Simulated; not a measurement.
# Ru, r2SCAN: a self-consistent calculation at fixed positions

Program: an electronic-structure code (development build), plane waves with its own PAW datasets. The system is an isolated atom, molecule or cluster in a periodic box.

## Input

Lengths are in Å, energies in eV and positions fractional. Keys for the starting density, mixing and convergence are left out.

```yaml
crystal:
  lattice:
    - [11.247152, 0.0, 0.0]
    - [0.0, 9.462825, 0.0]
    - [0.0, 0.0, 10.44695]
  atoms:
    - { symbol: Ru, position: [0.682396, 0.639319, 0.744164] }
kpoints:
  mp_grid: { grid: [1, 1, 1], shift: [0.0, 0.0, 0.0] }
magnetization:
  spin_polarized: false
scf:
  occupations: { method: fermi_dirac, width: 0.0542 }
  lower_state_search: "off"
hamiltonian:
  pseudopotentials: { kind: paw }
  xc: r2scan
basis:
  ecutwfc: 500
```

## Result

- Free energy: -5881.4132 eV per cell, -5881.4132 eV per atom (its zero depends on the PAW datasets)
- Energy extrapolated to zero smearing: -5881.2538 eV per cell
- Valence electrons: 16
- k-points at the start of the run: 1
- Spin: not polarised

Electrons near each atom are the smooth valence density's integral over a sphere (radii in Å: Ru 1.40). The spheres may overlap, only waves up to 11 Å⁻¹ are summed, and the values aren't ionic charges.

| Atom | Electrons |
|---|---|
| Ru 1 | 14.68 |

Long-wave Fourier components of the smooth valence density, as its integral over the cell times exp(-iG·r), in electrons:

| h k l | d, Å | Re | Im |
|---|---|---|---|
| 1 0 0 | 11.247 | -6.33 | 14.0 |
| 0 0 1 | 10.447 | -0.56 | 15.3 |
| 0 1 0 | 9.463 | -9.67 | 11.6 |
| 1 0 1 | 7.654 | -13.1 | -6.54 |
| 1 0 -1 | 7.654 | 13.6 | 5.55 |
| 1 1 0 | 7.241 | -6.33 | -13.1 |
| 1 -1 0 | 7.241 | 14.0 | -3.88 |
| 0 1 1 | 7.013 | -10.7 | -9.65 |
| 0 1 -1 | 7.013 | 11.4 | 8.84 |
| 1 1 1 | 5.951 | 12.7 | -5.60 |
| 1 1 -1 | 5.951 | -12.3 | 6.51 |
| 1 -1 1 | 5.951 | 3.22 | 13.5 |
| 1 -1 -1 | 5.951 | -4.21 | -13.3 |
| 2 0 0 | 5.624 | -9.05 | -10.3 |

A later search on this cell and these settings reached a state 127 meV per atom lower, so the state above isn't the ground state.
